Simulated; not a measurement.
# C2H3Cl2F2, r2SCAN: a self-consistent calculation at fixed positions

Program: an electronic-structure code (development build), plane waves with its own PAW datasets. The cell is a crystal's, with a point defect. It was generated, and needn't be a real material.

## Input

Lengths are in Å, energies in eV and positions fractional. Keys for the starting density, mixing and convergence are left out.

```yaml
crystal:
  lattice:
    - [6.793155, 0.080291, -0.003285]
    - [0.049208, 4.139285, 0.067868]
    - [-1.576758, 0.05943, 4.637785]
  atoms:
    - { symbol: C, position: [0.184223, 0.86264, 0.366782] }
    - { symbol: C, position: [0.810872, 0.364808, 0.673138] }
    - { symbol: H, position: [0.845501, 0.114324, 0.701794] }
    - { symbol: H, position: [0.264462, 0.894525, 0.559132] }
    - { symbol: H, position: [0.748906, 0.378618, 0.431872] }
    - { symbol: Cl, position: [0.376133, 0.004548, 0.175099] }
    - { symbol: Cl, position: [0.626972, 0.493852, 0.831238] }
    - { symbol: F, position: [0.016361, 0.032123, 0.245194] }
    - { symbol: F, position: [0.996047, 0.538369, 0.73015] }
kpoints:
  mp_grid: { grid: [3, 4, 4], shift: [0.5, 0.5, 0.5] }
magnetization:
  spin_polarized: false
scf:
  occupations: { method: cold, width: 0.2468 }
  lower_state_search: "off"
hamiltonian:
  pseudopotentials: { kind: paw }
  xc: r2scan
total_charge: 1
basis:
  ecutwfc: 500
```

## Result

- Free energy: -4334.7193 eV per cell, -481.6355 eV per atom (its zero depends on the PAW datasets)
- Energy extrapolated to zero smearing: -4334.7152 eV per cell
- Valence electrons: 38
- k-points at the start of the run: 24
- Spin: not polarised

Electrons near each atom are the smooth valence density's integral over a sphere (radii in Å: C 1.06, H 0.66, Cl 1.28, F 0.96). The spheres may overlap, only waves up to 11 Å⁻¹ are summed, and the values aren't ionic charges.

| Atom | Electrons |
|---|---|
| C 1 | 4.53 |
| C 2 | 4.60 |
| H 3 | 0.92 |
| H 4 | 1.05 |
| H 5 | 0.83 |
| Cl 6 | 6.03 |
| Cl 7 | 6.28 |
| F 8 | 6.82 |
| F 9 | 6.78 |

Long-wave Fourier components of the smooth valence density, as its integral over the cell times exp(-iG·r), in electrons:

| h k l | d, Å | Re | Im |
|---|---|---|---|
| 1 0 0 | 6.428 | 7.75 | 0.54 |
| 0 0 1 | 4.635 | -0.80 | 1.32 |
| 1 0 -1 | 4.514 | 6.28 | -0.42 |
| 0 1 0 | 4.137 | 0.43 | -0.75 |
| 1 1 0 | 3.532 | 4.77 | -10.0 |
| 1 -1 0 | 3.427 | -4.31 | -9.94 |
| 1 0 1 | 3.289 | -13.0 | 0.92 |
| 2 0 0 | 3.214 | 6.01 | -0.20 |
| 2 0 -1 | 3.162 | 0.35 | 0.17 |
| 0 1 1 | 3.139 | 0.77 | -18.9 |
| 1 -1 -1 | 3.064 | 2.77 | 7.69 |
| 0 1 -1 | 3.037 | -0.20 | 17.6 |
| 1 1 -1 | 3.036 | -0.08 | 5.71 |
| 1 1 1 | 2.627 | -3.46 | -5.85 |

This state isn't known to be the ground state.
